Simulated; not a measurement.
# O12Sr4Re2Dy2, a composed functional: a self-consistent calculation at fixed positions

Program: an electronic-structure code (development build), plane waves with its own PAW datasets. The cell is a slab in vacuum. It was generated, and needn't be a real material.

## Input

Lengths are in Å, energies in eV and positions fractional. Keys for the starting density, mixing and convergence are left out.

```yaml
crystal:
  lattice:
    - [5.827652, 0.0, 0.0]
    - [2.880721, 5.05737, 0.0]
    - [0.0, 0.0, 20.036055]
  atoms:
    - { symbol: O, position: [0.956508, 0.459077, 0.148806] }
    - { symbol: O, position: [0.297581, 0.778838, 0.386681] }
    - { symbol: O, position: [0.455731, 0.969202, 0.14863] }
    - { symbol: O, position: [0.788035, 0.281449, 0.389614] }
    - { symbol: O, position: [0.299712, 0.788113, 0.031235] }
    - { symbol: O, position: [0.622171, 0.121353, 0.267154] }
    - { symbol: O, position: [0.786013, 0.294383, 0.027779] }
    - { symbol: O, position: [0.120737, 0.622259, 0.267136] }
    - { symbol: O, position: [0.299205, 0.291843, 0.027865] }
    - { symbol: O, position: [0.62474, 0.614018, 0.267257] }
    - { symbol: O, position: [0.953383, 0.957578, 0.148653] }
    - { symbol: O, position: [0.299735, 0.28184, 0.38832] }
    - { symbol: Sr, position: [0.467081, 0.450865, 0.14931] }
    - { symbol: Sr, position: [0.799512, 0.784369, 0.386656] }
    - { symbol: Sr, position: [0.784634, 0.802874, 0.029032] }
    - { symbol: Sr, position: [0.130257, 0.119537, 0.271075] }
    - { symbol: Re, position: [0.118225, 0.131163, 0.088826], spin: 2.0 }
    - { symbol: Re, position: [0.458854, 0.44231, 0.329818], spin: 2.0 }
    - { symbol: Dy, position: [0.78681, 0.792582, 0.207491], spin: 5.0 }
    - { symbol: Dy, position: [0.148133, 0.099676, 0.443627], spin: 5.0 }
kpoints:
  mp_grid: { grid: [4, 4, 1], shift: [0.5, 0.5, 0.0] }
magnetization:
  spin_polarized: true
scf:
  occupations: { method: gaussian, width: 0.0429 }
hamiltonian:
  pseudopotentials: { kind: paw }
  xc: { exchange: r2scan, correlation: pbe }
basis:
  ecutwfc: 500
```

## Result

- Free energy: -64047.8803 eV per cell, -3202.3940 eV per atom (its zero depends on the PAW datasets)
- Energy extrapolated to zero smearing: -64047.8777 eV per cell
- Valence electrons: 182
- k-points at the start of the run: 8
- Spin: collinear
- Total spin moment of the cell: about 6.0 μB

Electrons near each atom are the smooth valence density's integral over a sphere (radii in Å: O 0.95, Sr 1.40, Re 1.40, Dy 1.40). The spheres may overlap, only waves up to 11 Å⁻¹ are summed, and the values aren't ionic charges. The spin moments are the program's own, from other spheres that don't overlap.

| Atom | Electrons | Spin moment, μB |
|---|---|---|
| O 1 | 5.76 | 0.03 |
| O 2 | 5.80 | -0.03 |
| O 3 | 5.76 | 0.03 |
| O 4 | 5.73 | -0.05 |
| O 5 | 5.53 | 0.03 |
| O 6 | 5.78 | -0.03 |
| O 7 | 5.53 | 0.02 |
| O 8 | 5.74 | -0.02 |
| O 9 | 5.52 | 0.01 |
| O 10 | 5.74 | -0.02 |
| O 11 | 5.76 | 0.02 |
| O 12 | 5.80 | -0.05 |
| Sr 13 | 7.94 | 0.00 |
| Sr 14 | 7.94 | -0.03 |
| Sr 15 | 7.88 | 0.00 |
| Sr 16 | 7.94 | 0.00 |
| Re 17 | 13.49 | -0.48 |
| Re 18 | 13.76 | -1.37 |
| Dy 19 | 18.60 | 5.17 |
| Dy 20 | 18.33 | 4.61 |

Long-wave Fourier components of the smooth valence density, as the integral over the cell of the density times exp(-iG·r), in electrons:

| h k l | d, Å | Re | Im |
|---|---|---|---|
| 0 0 1 | 20.036 | 11.6 | -119 |
| 0 0 2 | 10.018 | -8.05 | -0.55 |
| 0 0 3 | 6.679 | 10.1 | -34.5 |
| 1 0 0 | 5.064 | 9.42 | -5.91 |
| 0 1 0 | 5.057 | 15.0 | -5.91 |
| 1 1 0 | 5.035 | -5.40 | -11.2 |
| 0 0 4 | 5.009 | -4.71 | 5.37 |
| 1 0 1 | 4.909 | 6.67 | 10.6 |
| 1 0 -1 | 4.909 | -1.69 | 13.0 |
| 0 1 1 | 4.904 | 3.31 | 3.98 |
| 0 1 -1 | 4.904 | -3.32 | 11.3 |
| 1 1 1 | 4.883 | -5.88 | 10.6 |
| 1 1 -1 | 4.883 | -10.2 | -0.11 |
| 1 0 2 | 4.519 | 24.0 | -31.9 |

This state isn't known to be the ground state. An open f shell has many self-consistent states, and a run often ends in a higher one.
